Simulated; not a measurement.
# Si4Rh4, PBE: a self-consistent calculation at fixed positions

Program: an electronic-structure code (development build), plane waves with its own PAW datasets. The cell is a known structure type with other elements put in, at an estimated volume. It was generated, and needn't be a real material.

## Input

Lengths are in Å, energies in eV and positions fractional. Keys for the starting density, mixing and convergence are left out.

```yaml
crystal:
  lattice:
    - [4.635449, 0.0, 0.0]
    - [0.0, 4.635449, 0.0]
    - [0.0, 0.0, 4.635449]
  atoms:
    - { symbol: Si, position: [0.84, 0.84, 0.84] }
    - { symbol: Si, position: [0.66, 0.16, 0.34] }
    - { symbol: Si, position: [0.34, 0.66, 0.16] }
    - { symbol: Si, position: [0.16, 0.34, 0.66] }
    - { symbol: Rh, position: [0.14, 0.14, 0.14] }
    - { symbol: Rh, position: [0.36, 0.86, 0.64] }
    - { symbol: Rh, position: [0.64, 0.36, 0.86] }
    - { symbol: Rh, position: [0.86, 0.64, 0.36] }
kpoints:
  mp_grid: { grid: [4, 4, 4], shift: [0.5, 0.5, 0.5] }
magnetization:
  spin_polarized: false
scf:
  occupations: { method: fermi_dirac, width: 0.0496 }
  lower_state_search: "off"
hamiltonian:
  pseudopotentials: { kind: paw }
  xc: pbe
basis:
  ecutwfc: 420
```

## Result

- Free energy: -28160.7225 eV per cell, -3520.0903 eV per atom (its zero depends on the PAW datasets)
- Energy extrapolated to zero smearing: -28160.7180 eV per cell
- Valence electrons: 84
- k-points at the start of the run: 4
- Spin: not polarised

Electrons near each atom are the smooth valence density's integral over a sphere (radii in Å: Si 1.40, Rh 1.40). The spheres may overlap, only waves up to 11 Å⁻¹ are summed, and the values aren't ionic charges.

| Atom | Electrons |
|---|---|
| Si 1 | 3.95 |
| Si 2 | 3.95 |
| Si 3 | 3.95 |
| Si 4 | 3.95 |
| Rh 5 | 16.82 |
| Rh 6 | 16.82 |
| Rh 7 | 16.82 |
| Rh 8 | 16.82 |

Long-wave Fourier components of the smooth valence density, as its integral over the cell times exp(-iG·r), in electrons:

| h k l | d, Å | Re | Im |
|---|---|---|---|
| 0 1 1 | 3.278 | 0.00 | -20.2 |
| 0 1 -1 | 3.278 | 0.00 | -20.2 |
| 1 0 1 | 3.278 | 0.00 | -20.2 |
| 1 0 -1 | 3.278 | 0.00 | 20.2 |
| 1 1 0 | 3.278 | 0.00 | -20.2 |
| 1 -1 0 | 3.278 | 0.00 | -20.2 |
| 1 1 1 | 2.676 | 10.5 | 15.9 |
| 1 1 -1 | 2.676 | 10.5 | -15.9 |
| 1 -1 1 | 2.676 | 10.5 | -15.9 |
| 1 -1 -1 | 2.676 | 10.5 | 15.9 |
| 0 0 2 | 2.318 | -6.71 | 0.00 |
| 0 2 0 | 2.318 | -6.71 | 0.00 |
| 2 0 0 | 2.318 | -6.71 | 0.00 |
| 0 1 2 | 2.073 | 0.00 | -17.5 |

This state isn't known to be the ground state.
